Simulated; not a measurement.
# Ba7F16, r2SCAN: a self-consistent calculation at fixed positions

Program: an electronic-structure code (development build), plane waves with its own PAW datasets. The cell is a crystal's, with a point defect. It was generated, and needn't be a real material.

## Input

Lengths are in Å, energies in eV and positions fractional. Keys for the starting density, mixing and convergence are left out.

```yaml
crystal:
  lattice:
    - [0.0, 6.21290453, 6.21290453]
    - [6.21290453, 0.0, 6.21290453]
    - [6.21290453, 6.21290453, 0.0]
  atoms:
    - { symbol: Ba, position: [0.0, 0.0, 0.5] }
    - { symbol: Ba, position: [0.0, 0.5, 0.0] }
    - { symbol: Ba, position: [0.0, 0.5, 0.5] }
    - { symbol: Ba, position: [0.5, 0.0, 0.0] }
    - { symbol: Ba, position: [0.5, 0.0, 0.5] }
    - { symbol: Ba, position: [0.5, 0.5, 0.0] }
    - { symbol: Ba, position: [0.5, 0.5, 0.5] }
    - { symbol: F, position: [0.128924819, 0.128924819, 0.128924819], spin: 0.125 }
    - { symbol: F, position: [0.128924819, 0.128924819, 0.613225542], spin: 0.125 }
    - { symbol: F, position: [0.128924819, 0.613225542, 0.128924819], spin: 0.125 }
    - { symbol: F, position: [0.125, 0.625, 0.625] }
    - { symbol: F, position: [0.613225542, 0.128924819, 0.128924819], spin: 0.125 }
    - { symbol: F, position: [0.625, 0.125, 0.625] }
    - { symbol: F, position: [0.625, 0.625, 0.125] }
    - { symbol: F, position: [0.625, 0.625, 0.625] }
    - { symbol: F, position: [0.375, 0.375, 0.375] }
    - { symbol: F, position: [0.375, 0.375, 0.875] }
    - { symbol: F, position: [0.375, 0.875, 0.375] }
    - { symbol: F, position: [0.386774458, 0.871075181, 0.871075181], spin: 0.125 }
    - { symbol: F, position: [0.875, 0.375, 0.375] }
    - { symbol: F, position: [0.871075181, 0.386774458, 0.871075181], spin: 0.125 }
    - { symbol: F, position: [0.871075181, 0.871075181, 0.386774458], spin: 0.125 }
    - { symbol: F, position: [0.871075181, 0.871075181, 0.871075181], spin: 0.125 }
kpoints:
  mp_grid: { grid: [3, 3, 3], shift: [0.0, 0.0, 0.0] }
magnetization:
  spin_polarized: true
scf:
  occupations: { method: fermi_dirac, width: 0.0264 }
hamiltonian:
  pseudopotentials: { kind: paw }
  xc: r2scan
basis:
  ecutwfc: 500
total_charge: -1
```

## Result

- Free energy: -54744.6976 eV per cell, -2380.2042 eV per atom (its zero depends on the PAW datasets)
- Energy extrapolated to zero smearing: -54744.6763 eV per cell
- Valence electrons: 183
- k-points at the start of the run: 4
- Spin: collinear
- Total spin moment of the cell: about 1.1 μB

Electrons near each atom are the smooth valence density's integral over a sphere (radii in Å: Ba 1.40, F 0.96). The spheres may overlap, only waves up to 11 Å⁻¹ are summed, and the values aren't ionic charges. The spin moments are the program's own, from other spheres that don't overlap.

| Atom | Electrons | Spin moment, μB |
|---|---|---|
| Ba 1 | 7.36 | 0.00 |
| Ba 2 | 7.36 | 0.00 |
| Ba 3 | 7.36 | 0.00 |
| Ba 4 | 7.36 | 0.00 |
| Ba 5 | 7.36 | 0.00 |
| Ba 6 | 7.36 | 0.00 |
| Ba 7 | 7.36 | 0.00 |
| F 8 | 6.68 | 0.12 |
| F 9 | 6.68 | 0.12 |
| F 10 | 6.68 | 0.12 |
| F 11 | 6.73 | 0.00 |
| F 12 | 6.68 | 0.12 |
| F 13 | 6.73 | 0.00 |
| F 14 | 6.73 | 0.00 |
| F 15 | 6.73 | 0.00 |
| F 16 | 6.73 | 0.00 |
| F 17 | 6.73 | 0.00 |
| F 18 | 6.73 | 0.00 |
| F 19 | 6.68 | 0.12 |
| F 20 | 6.73 | 0.00 |
| F 21 | 6.68 | 0.12 |
| F 22 | 6.68 | 0.12 |
| F 23 | 6.68 | 0.12 |

Long-wave Fourier components of the smooth valence density, as its integral over the cell times exp(-iG·r), in electrons:

| h k l | d, Å | Re | Im |
|---|---|---|---|
| 0 0 1 | 7.174 | -9.14 | 0.00 |
| 0 1 0 | 7.174 | -9.14 | 0.00 |
| 1 0 0 | 7.174 | -9.14 | 0.00 |
| 1 1 1 | 7.174 | -9.14 | 0.00 |
| 0 1 1 | 6.213 | -9.92 | 0.00 |
| 1 0 1 | 6.213 | -9.92 | 0.00 |
| 1 1 0 | 6.213 | -9.92 | 0.00 |
| 0 1 -1 | 4.393 | -5.53 | 0.00 |
| 1 0 -1 | 4.393 | -5.53 | 0.00 |
| 1 1 2 | 4.393 | -5.53 | 0.00 |
| 1 2 1 | 4.393 | -5.53 | 0.00 |
| 1 -1 0 | 4.393 | -5.53 | 0.00 |
| 2 1 1 | 4.393 | -5.53 | 0.00 |
| 0 1 2 | 3.747 | -5.05 | 0.00 |

This state isn't known to be the ground state.
